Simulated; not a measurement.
# Nb6Ga2, PBE: a self-consistent calculation at fixed positions

Program: an electronic-structure code (development build), plane waves with its own PAW datasets. The cell matches entry 1522559 of the Crystallography Open Database, at 1.039 times its volume per atom.

## Input

Lengths are in Å, energies in eV and positions fractional. Keys for the starting density, mixing and convergence are left out.

```yaml
crystal:
  lattice:
    - [5.23093804, 0.0, 0.0]
    - [0.0, 5.23093804, 0.0]
    - [0.0, 0.0, 5.23093804]
  atoms:
    - { symbol: Nb, position: [0.25, 0.0, 0.5] }
    - { symbol: Nb, position: [0.5, 0.75, 0.0] }
    - { symbol: Nb, position: [0.75, 0.0, 0.5] }
    - { symbol: Nb, position: [0.5, 0.25, 0.0] }
    - { symbol: Nb, position: [0.0, 0.5, 0.75] }
    - { symbol: Nb, position: [0.0, 0.5, 0.25] }
    - { symbol: Ga, position: [0.0, 0.0, 0.0] }
    - { symbol: Ga, position: [0.5, 0.5, 0.5] }
kpoints:
  mp_grid: { grid: [4, 4, 4], shift: [0.0, 0.0, 0.0] }
magnetization:
  spin_polarized: true
scf:
  occupations: { method: fermi_dirac }
hamiltonian:
  pseudopotentials: { kind: paw }
  xc: pbe
basis:
  ecutwfc: 420
```

## Result

- Free energy: -34881.3853 eV per cell, -4360.1732 eV per atom (its zero depends on the PAW datasets)
- Energy extrapolated to zero smearing: -34881.1963 eV per cell
- Valence electrons: 104
- k-points at the start of the run: 10
- Spin: collinear, with every site's spin moment under 0.01 μB

Electrons near each atom are the smooth valence density's integral over a sphere (radii in Å: Nb 1.40, Ga 1.40). The spheres may overlap, only waves up to 11 Å⁻¹ are summed, and the values aren't ionic charges.

| Atom | Electrons |
|---|---|
| Nb 1 | 11.39 |
| Nb 2 | 11.39 |
| Nb 3 | 11.39 |
| Nb 4 | 11.39 |
| Nb 5 | 11.39 |
| Nb 6 | 11.39 |
| Ga 7 | 12.22 |
| Ga 8 | 12.22 |

Long-wave Fourier components of the smooth valence density, as its integral over the cell times exp(-iG·r), in electrons:

| h k l | d, Å | Re | Im |
|---|---|---|---|
| 0 1 1 | 3.699 | 3.54 | 0.00 |
| 0 1 -1 | 3.699 | 3.54 | 0.00 |
| 1 0 1 | 3.699 | 3.54 | 0.00 |
| 1 0 -1 | 3.699 | 3.54 | 0.00 |
| 1 1 0 | 3.699 | 3.54 | 0.00 |
| 1 -1 0 | 3.699 | 3.54 | 0.00 |
| 0 0 2 | 2.615 | 28.2 | 0.00 |
| 0 2 0 | 2.615 | 28.2 | 0.00 |
| 2 0 0 | 2.615 | 28.2 | 0.00 |
| 0 1 2 | 2.339 | 19.3 | 0.00 |
| 0 1 -2 | 2.339 | 19.3 | 0.00 |
| 0 2 1 | 2.339 | -19.3 | 0.00 |
| 0 2 -1 | 2.339 | -19.3 | 0.00 |
| 1 0 2 | 2.339 | -19.3 | 0.00 |

This state isn't known to be the ground state.
